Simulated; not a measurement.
# Cl16Fe7, PBE: a self-consistent calculation at fixed positions

Program: an electronic-structure code (development build), plane waves with its own PAW datasets. The cell is a crystal's, with a point defect. It was generated, and needn't be a real material.

## Input

Lengths are in Å, energies in eV and positions fractional. Keys for the starting density, mixing and convergence are left out.

```yaml
crystal:
  lattice:
    - [8.135177, 4.479562, -0.082877]
    - [-2.8812, 4.773099, -0.036955]
    - [-0.037359, -0.090997, 9.151806]
  atoms:
    - { symbol: Cl, position: [0.424779, 0.268513, 0.234376] }
    - { symbol: Cl, position: [0.927972, 0.766048, 0.248258] }
    - { symbol: Cl, position: [0.087332, 0.760297, 0.747463] }
    - { symbol: Cl, position: [0.589722, 0.247143, 0.752444] }
    - { symbol: Cl, position: [0.162886, 0.98171, 0.255765] }
    - { symbol: Cl, position: [0.673082, 0.498684, 0.251409] }
    - { symbol: Cl, position: [0.083918, 0.236141, 0.753608] }
    - { symbol: Cl, position: [0.584179, 0.766954, 0.748786] }
    - { symbol: Cl, position: [0.411935, 0.773738, 0.25947] }
    - { symbol: Cl, position: [0.915274, 0.254155, 0.253329] }
    - { symbol: Cl, position: [0.319107, 0.498251, 0.744365] }
    - { symbol: Cl, position: [0.839953, 0.99564, 0.756028] }
    - { symbol: Cl, position: [0.986123, 0.981179, 0.991612] }
    - { symbol: Cl, position: [0.493104, 0.534206, 0.010002] }
    - { symbol: Cl, position: [0.996592, 0.010288, 0.497004] }
    - { symbol: Cl, position: [0.503266, 0.518577, 0.512539] }
    - { symbol: Fe, position: [0.174623, 0.520577, 0.062699] }
    - { symbol: Fe, position: [0.66539, 0.999572, 0.069371] }
    - { symbol: Fe, position: [0.325416, 0.971108, 0.568173] }
    - { symbol: Fe, position: [0.840435, 0.516185, 0.565011] }
    - { symbol: Fe, position: [0.664728, 0.024845, 0.433783] }
    - { symbol: Fe, position: [0.334862, 0.987033, 0.934849] }
    - { symbol: Fe, position: [0.835534, 0.500677, 0.936741] }
kpoints:
  mp_grid: { grid: [2, 3, 2], shift: [0.5, 0.5, 0.0] }
magnetization:
  spin_polarized: false
scf:
  occupations: { method: fermi_dirac }
  lower_state_search: "off"
hamiltonian:
  pseudopotentials: { kind: paw }
  xc: pbe
basis:
  ecutwfc: 420
```

## Result

- Free energy: -48597.0225 eV per cell, -2112.9140 eV per atom (its zero depends on the PAW datasets)
- Energy extrapolated to zero smearing: -48595.4853 eV per cell
- Valence electrons: 224
- k-points at the start of the run: 6
- Spin: not polarised

Electrons near each atom are the smooth valence density's integral over a sphere (radii in Å: Cl 1.28, Fe 1.40). The spheres may overlap, only waves up to 11 Å⁻¹ are summed, and the values aren't ionic charges.

| Atom | Electrons |
|---|---|
| Cl 1 | 6.08 |
| Cl 2 | 6.10 |
| Cl 3 | 6.12 |
| Cl 4 | 6.08 |
| Cl 5 | 6.08 |
| Cl 6 | 6.08 |
| Cl 7 | 6.10 |
| Cl 8 | 6.08 |
| Cl 9 | 6.09 |
| Cl 10 | 6.10 |
| Cl 11 | 6.07 |
| Cl 12 | 6.10 |
| Cl 13 | 6.14 |
| Cl 14 | 6.11 |
| Cl 15 | 6.12 |
| Cl 16 | 6.10 |
| Fe 17 | 14.69 |
| Fe 18 | 14.70 |
| Fe 19 | 14.67 |
| Fe 20 | 14.67 |
| Fe 21 | 14.69 |
| Fe 22 | 14.71 |
| Fe 23 | 14.70 |

Long-wave Fourier components of the smooth valence density, as its integral over the cell times exp(-iG·r), in electrons:

| h k l | d, Å | Re | Im |
|---|---|---|---|
| 1 0 0 | 9.278 | -6.02 | 12.2 |
| 0 0 1 | 9.150 | 14.1 | 6.26 |
| 1 0 -1 | 6.574 | -1.31 | -15.3 |
| 1 0 1 | 6.458 | 11.3 | -6.86 |
| 0 1 0 | 5.571 | 16.1 | 7.69 |
| 1 -1 0 | 4.862 | -22.3 | -10.9 |
| 0 1 -1 | 4.787 | -10.3 | 6.41 |
| 0 1 1 | 4.729 | -13.8 | -3.01 |
| 1 1 0 | 4.694 | -8.94 | -10.4 |
| 2 0 0 | 4.639 | -16.6 | 12.6 |
| 0 0 2 | 4.575 | 22.7 | -10.8 |
| 1 -1 1 | 4.298 | 7.77 | 9.61 |
| 1 -1 -1 | 4.289 | -18.4 | 11.8 |
| 1 1 -1 | 4.212 | -23.3 | 16.4 |

This state isn't known to be the ground state.
